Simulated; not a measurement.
# Ce3V, PBE: a self-consistent calculation at fixed positions

Program: an electronic-structure code (development build), plane waves with its own PAW datasets. The cell is a known structure type with other elements put in, then strained and with its atoms displaced. It was generated, and needn't be a real material.

## Input

Lengths are in Å, energies in eV and positions fractional. Keys for the starting density, mixing and convergence are left out.

```yaml
crystal:
  lattice:
    - [5.287386, 0.054831, -0.017876]
    - [0.054831, 5.290216, -0.0401]
    - [-0.017876, -0.0401, 5.248977]
  atoms:
    - { symbol: Ce, position: [0.96727, 0.540609, 0.471568] }
    - { symbol: Ce, position: [0.516576, 0.053318, 0.557906] }
    - { symbol: Ce, position: [0.52738, 0.535912, 0.999285] }
    - { symbol: V, position: [0.96438, 0.955059, 0.909762] }
kpoints:
  mp_grid: { grid: [4, 4, 4], shift: [0.0, 0.5, 0.5] }
magnetization:
  spin_polarized: false
scf:
  occupations: { method: fermi_dirac }
  lower_state_search: "off"
hamiltonian:
  pseudopotentials: { kind: paw }
  xc: pbe
basis:
  ecutwfc: 420
```

## Result

- Free energy: -22635.7318 eV per cell, -5658.9329 eV per atom (its zero depends on the PAW datasets)
- Energy extrapolated to zero smearing: -22635.3247 eV per cell
- Valence electrons: 49
- k-points at the start of the run: 32
- Spin: not polarised

Electrons near each atom are the smooth valence density's integral over a sphere (radii in Å: Ce 1.40, V 1.40). The spheres may overlap, only waves up to 11 Å⁻¹ are summed, and the values aren't ionic charges.

| Atom | Electrons |
|---|---|
| Ce 1 | 9.31 |
| Ce 2 | 9.33 |
| Ce 3 | 9.31 |
| V 4 | 11.68 |

Long-wave Fourier components of the smooth valence density, as its integral over the cell times exp(-iG·r), in electrons:

| h k l | d, Å | Re | Im |
|---|---|---|---|
| 0 1 0 | 5.289 | 2.14 | 4.42 |
| 1 0 0 | 5.286 | 2.27 | 6.67 |
| 0 0 1 | 5.248 | 1.52 | 7.60 |
| 1 1 0 | 3.778 | 2.18 | 5.24 |
| 0 1 -1 | 3.754 | 2.53 | -4.07 |
| 1 0 -1 | 3.737 | 2.67 | -0.71 |
| 1 0 1 | 3.712 | 0.34 | 2.73 |
| 1 -1 0 | 3.701 | 4.14 | -4.36 |
| 0 1 1 | 3.698 | 1.64 | 11.9 |
| 1 1 -1 | 3.089 | 22.1 | -3.79 |
| 1 1 1 | 3.044 | 15.8 | 2.82 |
| 1 -1 1 | 3.033 | 20.0 | 6.46 |
| 1 -1 -1 | 3.016 | 19.4 | -0.78 |
| 0 2 0 | 2.644 | 15.5 | -1.53 |

This state isn't known to be the ground state.
